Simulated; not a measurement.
# Tm2Te2, PBE +U: a self-consistent calculation at fixed positions

Program: an electronic-structure code (development build), plane waves with its own PAW datasets. The cell is a known structure type with other elements put in, at an estimated volume. It was generated, and needn't be a real material.

## Input

Lengths are in Å, energies in eV and positions fractional. Keys for the starting density, mixing and convergence are left out.

```yaml
crystal:
  lattice:
    - [3.14533843, 3.14533843, 0.0]
    - [-3.14533843, 3.14533843, 0.0]
    - [0.0, 0.0, 6.29067686]
  atoms:
    - { symbol: Tm, position: [0.0, 0.0, 0.0], spin: 1.0 }
    - { symbol: Tm, position: [0.5, 0.5, 0.5], spin: -1.0 }
    - { symbol: Te, position: [0.0, 0.0, 0.5] }
    - { symbol: Te, position: [0.5, 0.5, 0.0] }
kpoints:
  mp_grid: { grid: [4, 4, 3], shift: [0.5, 0.5, 0.5] }
magnetization:
  spin_polarized: true
scf:
  occupations: { method: fermi_dirac }
hamiltonian:
  pseudopotentials: { kind: paw }
  xc: pbe
  hubbard:
    projectors: all-electron-ortho-atomic
    sites: [{ species: Tm, l: f, u_eff: 3.89 }]
basis:
  ecutwfc: 420
```

## Result

- Free energy: -39788.6677 eV per cell, -9947.1669 eV per atom (its zero depends on the PAW datasets)
- Energy extrapolated to zero smearing: -39788.6633 eV per cell
- Valence electrons: 78
- k-points at the start of the run: 6
- Spin: collinear
- Total spin moment of the cell: about 0.0 μB

Electrons near each atom are the smooth valence density's integral over a sphere (radii in Å: Tm 1.40, Te 1.40). The spheres may overlap, only waves up to 11 Å⁻¹ are summed, and the values aren't ionic charges. The spin moments are the program's own, from other spheres that don't overlap.

| Atom | Electrons | Spin moment, μB |
|---|---|---|
| Tm 1 | 20.90 | 1.02 |
| Tm 2 | 20.90 | -1.02 |
| Te 3 | 14.35 | 0.00 |
| Te 4 | 14.35 | 0.00 |

Long-wave Fourier components of the smooth valence density, as its integral over the cell times exp(-iG·r), in electrons:

| h k l | d, Å | Re | Im |
|---|---|---|---|
| 0 1 1 | 3.632 | 12.9 | 0.00 |
| 0 1 -1 | 3.632 | 12.9 | 0.00 |
| 1 0 1 | 3.632 | 12.9 | 0.00 |
| 1 0 -1 | 3.632 | 12.9 | 0.00 |
| 0 0 2 | 3.145 | 52.2 | 0.00 |
| 1 1 0 | 3.145 | 52.2 | 0.00 |
| 1 -1 0 | 3.145 | 52.2 | 0.00 |
| 0 2 0 | 2.224 | 39.5 | 0.00 |
| 1 1 2 | 2.224 | 39.5 | 0.00 |
| 1 1 -2 | 2.224 | 39.5 | 0.00 |
| 1 -1 2 | 2.224 | 39.5 | 0.00 |
| 1 -1 -2 | 2.224 | 39.5 | 0.00 |
| 2 0 0 | 2.224 | 39.5 | 0.00 |
| 0 1 3 | 1.897 | 11.3 | 0.00 |

This state isn't known to be the ground state. An open f shell has many self-consistent states, and a run often ends in a higher one.
